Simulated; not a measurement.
# InSr2S6Na, PBE: a self-consistent calculation at fixed positions

Program: an electronic-structure code (development build), plane waves with its own PAW datasets. The cell is a known structure type with other elements put in, then strained and with its atoms displaced. It was generated, and needn't be a real material.

## Input

Lengths are in Å, energies in eV and positions fractional. Keys for the starting density, mixing and convergence are left out.

```yaml
crystal:
  lattice:
    - [-0.092059, 4.916396, 5.114347]
    - [4.829887, -0.007619, 5.029907]
    - [4.838577, 4.840647, -0.01631]
  atoms:
    - { symbol: In, position: [0.498193, 0.508683, 0.49803] }
    - { symbol: Sr, position: [0.25779, 0.253091, 0.231127] }
    - { symbol: Sr, position: [0.755236, 0.750136, 0.75109] }
    - { symbol: S, position: [0.740213, 0.261564, 0.26094] }
    - { symbol: S, position: [0.270379, 0.740686, 0.263572] }
    - { symbol: S, position: [0.255276, 0.735832, 0.753616] }
    - { symbol: S, position: [0.730751, 0.268983, 0.73875] }
    - { symbol: S, position: [0.25148, 0.263772, 0.739926] }
    - { symbol: S, position: [0.735145, 0.737373, 0.276723] }
    - { symbol: Na, position: [0.997962, 0.00226, 0.009522] }
kpoints:
  mp_grid: { grid: [3, 3, 3], shift: [0.0, 0.5, 0.0] }
magnetization:
  spin_polarized: false
scf:
  occupations: { method: fermi_dirac }
  lower_state_search: "off"
hamiltonian:
  pseudopotentials: { kind: paw }
  xc: pbe
basis:
  ecutwfc: 420
```

## Result

- Free energy: -19590.3846 eV per cell, -1959.0385 eV per atom (its zero depends on the PAW datasets)
- Energy extrapolated to zero smearing: -19590.2282 eV per cell
- Valence electrons: 78
- k-points at the start of the run: 14
- Spin: not polarised

Electrons near each atom are the smooth valence density's integral over a sphere (radii in Å: In 1.40, Sr 1.40, S 1.32, Na 1.40). The spheres may overlap, only waves up to 11 Å⁻¹ are summed, and the values aren't ionic charges.

| Atom | Electrons |
|---|---|
| In 1 | 12.14 |
| Sr 2 | 7.88 |
| Sr 3 | 7.88 |
| S 4 | 5.25 |
| S 5 | 5.31 |
| S 6 | 5.24 |
| S 7 | 5.26 |
| S 8 | 5.20 |
| S 9 | 5.26 |
| Na 10 | 8.59 |

Long-wave Fourier components of the smooth valence density, as its integral over the cell times exp(-iG·r), in electrons:

| h k l | d, Å | Re | Im |
|---|---|---|---|
| 1 0 0 | 5.807 | -5.09 | -0.04 |
| 0 0 1 | 5.688 | -3.90 | -0.50 |
| 0 1 0 | 5.679 | -5.32 | 0.50 |
| 1 1 1 | 5.664 | -5.25 | -0.11 |
| 1 1 0 | 5.079 | 13.2 | -0.18 |
| 1 0 1 | 4.881 | 13.2 | -0.62 |
| 0 1 1 | 4.879 | 13.1 | -2.16 |
| 1 0 -1 | 3.554 | 19.7 | -1.58 |
| 2 1 1 | 3.543 | 19.9 | -0.86 |
| 0 1 -1 | 3.496 | 19.6 | -0.78 |
| 1 2 1 | 3.484 | 19.5 | -1.56 |
| 1 -1 0 | 3.480 | 19.7 | 0.50 |
| 1 1 2 | 3.422 | 19.3 | -0.02 |
| 2 1 0 | 3.074 | -0.67 | 0.40 |

This state isn't known to be the ground state.
